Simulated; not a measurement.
# SnCs2F6, PBE with spin-orbit coupling: a self-consistent calculation at fixed positions

Program: an electronic-structure code (development build), plane waves with its own PAW datasets. The cell is a known structure type with other elements put in, at an estimated volume. It was generated, and needn't be a real material.

## Input

Lengths are in Å, energies in eV and positions fractional. Keys for the starting density, mixing and convergence are left out.

```yaml
crystal:
  lattice:
    - [0.0, 4.487434, 4.487434]
    - [4.487434, 0.0, 4.487434]
    - [4.487434, 4.487434, 0.0]
  atoms:
    - { symbol: Sn, position: [0.0, 0.0, 0.0] }
    - { symbol: Cs, position: [0.25, 0.25, 0.25] }
    - { symbol: Cs, position: [0.75, 0.75, 0.75] }
    - { symbol: F, position: [0.765, 0.235, 0.235] }
    - { symbol: F, position: [0.235, 0.765, 0.235] }
    - { symbol: F, position: [0.235, 0.765, 0.765] }
    - { symbol: F, position: [0.765, 0.235, 0.765] }
    - { symbol: F, position: [0.235, 0.235, 0.765] }
    - { symbol: F, position: [0.765, 0.765, 0.235] }
kpoints:
  mp_grid: { grid: [4, 4, 4], shift: [0.0, 0.0, 0.0] }
magnetization:
  noncollinear: true
  spin_orbit: true
scf:
  occupations: { method: gaussian, width: 0.0378 }
hamiltonian:
  pseudopotentials: { kind: paw_fr }
  xc: pbe
basis:
  ecutwfc: 420
```

## Result

- Free energy: -22233.8759 eV per cell, -2470.4307 eV per atom (its zero depends on the PAW datasets)
- Energy extrapolated to zero smearing: -22233.8759 eV per cell
- Valence electrons: 74
- k-points at the start of the run: 8
- Spin: spinor wavefunctions, with every site's spin moment under 0.01 μB

Electrons near each atom are the smooth valence density's integral over a sphere (radii in Å: Sn 1.40, Cs 1.40, F 0.96). The spheres may overlap, only waves up to 11 Å⁻¹ are summed, and the values aren't ionic charges.

| Atom | Electrons |
|---|---|
| Sn 1 | 12.25 |
| Cs 2 | 6.70 |
| Cs 3 | 6.70 |
| F 4 | 6.65 |
| F 5 | 6.65 |
| F 6 | 6.65 |
| F 7 | 6.65 |
| F 8 | 6.65 |
| F 9 | 6.65 |

Long-wave Fourier components of the smooth valence density, as the integral over the cell of the density times exp(-iG·r), in electrons:

| h k l | d, Å | Re | Im |
|---|---|---|---|
| 0 0 1 | 5.182 | 14.6 | 0.00 |
| 0 1 0 | 5.182 | 14.6 | 0.00 |
| 1 0 0 | 5.182 | 14.6 | 0.00 |
| 1 1 1 | 5.182 | 14.6 | 0.00 |
| 0 1 1 | 4.487 | 12.7 | 0.00 |
| 1 0 1 | 4.487 | 12.7 | 0.00 |
| 1 1 0 | 4.487 | 12.7 | 0.00 |
| 1 2 1 | 3.173 | 4.14 | 0.00 |
| 2 1 1 | 3.173 | 4.14 | 0.00 |
| 0 1 -1 | 3.173 | 4.14 | 0.00 |
| 1 0 -1 | 3.173 | 4.14 | 0.00 |
| 1 1 2 | 3.173 | 4.14 | 0.00 |
| 1 -1 0 | 3.173 | 4.14 | 0.00 |
| 0 1 2 | 2.706 | 6.40 | 0.00 |

This state isn't known to be the ground state.
